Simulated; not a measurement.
# Ce4Rh4Sb4, r2SCAN: a self-consistent calculation at fixed positions

Program: an electronic-structure code (development build), plane waves with its own PAW datasets. The cell matches entry 4001287 of the Crystallography Open Database, at 1.011 times its volume per atom.

## Input

Lengths are in Å, energies in eV and positions fractional. Keys for the starting density, mixing and convergence are left out.

```yaml
crystal:
  lattice:
    - [7.448063, 0.0, 0.0]
    - [0.0, 4.641241, 0.0]
    - [0.0, 0.0, 7.904661]
  atoms:
    - { symbol: Ce, position: [0.0117, 0.25, 0.7002] }
    - { symbol: Ce, position: [0.4883, 0.75, 0.2002] }
    - { symbol: Ce, position: [0.5117, 0.25, 0.7998] }
    - { symbol: Ce, position: [0.9883, 0.75, 0.2998] }
    - { symbol: Rh, position: [0.3032, 0.25, 0.4171] }
    - { symbol: Rh, position: [0.1968, 0.75, 0.9171] }
    - { symbol: Rh, position: [0.8032, 0.25, 0.0829] }
    - { symbol: Rh, position: [0.6968, 0.75, 0.5829] }
    - { symbol: Sb, position: [0.1892, 0.25, 0.0897] }
    - { symbol: Sb, position: [0.3108, 0.75, 0.5897] }
    - { symbol: Sb, position: [0.6892, 0.25, 0.4103] }
    - { symbol: Sb, position: [0.8108, 0.75, 0.9103] }
kpoints:
  mp_grid: { grid: [3, 4, 3], shift: [0.5, 0.0, 0.0] }
magnetization:
  spin_polarized: false
scf:
  occupations: { method: fermi_dirac, width: 0.1268 }
  lower_state_search: standard
hamiltonian:
  pseudopotentials: { kind: paw }
  xc: r2scan
basis:
  ecutwfc: 500
```

## Result

- Free energy: -78029.2634 eV per cell, -6502.4386 eV per atom (its zero depends on the PAW datasets)
- Energy extrapolated to zero smearing: -78028.7821 eV per cell
- Valence electrons: 176
- k-points at the start of the run: 12
- Spin: not polarised

Electrons near each atom are the smooth valence density's integral over a sphere (radii in Å: Ce 1.40, Rh 1.40, Sb 1.40). The spheres may overlap, only waves up to 11 Å⁻¹ are summed, and the values aren't ionic charges.

| Atom | Electrons |
|---|---|
| Ce 1 | 9.29 |
| Ce 2 | 9.29 |
| Ce 3 | 9.29 |
| Ce 4 | 9.29 |
| Rh 5 | 16.32 |
| Rh 6 | 16.32 |
| Rh 7 | 16.32 |
| Rh 8 | 16.32 |
| Sb 9 | 13.32 |
| Sb 10 | 13.32 |
| Sb 11 | 13.32 |
| Sb 12 | 13.32 |

Long-wave Fourier components of the smooth valence density, as its integral over the cell times exp(-iG·r), in electrons:

| h k l | d, Å | Re | Im |
|---|---|---|---|
| 1 0 1 | 5.421 | 21.8 | 0.00 |
| 1 0 -1 | 5.421 | 21.8 | 0.00 |
| 0 1 1 | 4.002 | -23.9 | 0.00 |
| 0 1 -1 | 4.002 | 23.9 | 0.00 |
| 0 0 2 | 3.952 | 23.3 | 0.00 |
| 2 0 0 | 3.724 | -45.1 | 0.00 |
| 1 1 1 | 3.526 | 8.82 | 0.00 |
| 1 1 -1 | 3.526 | 8.82 | 0.00 |
| 1 -1 1 | 3.526 | -8.82 | 0.00 |
| 1 -1 -1 | 3.526 | -8.82 | 0.00 |
| 1 0 2 | 3.491 | 4.91 | 0.00 |
| 1 0 -2 | 3.491 | -4.91 | 0.00 |
| 2 0 1 | 3.369 | 3.11 | 0.00 |
| 2 0 -1 | 3.369 | -3.11 | 0.00 |

This state isn't known to be the ground state.
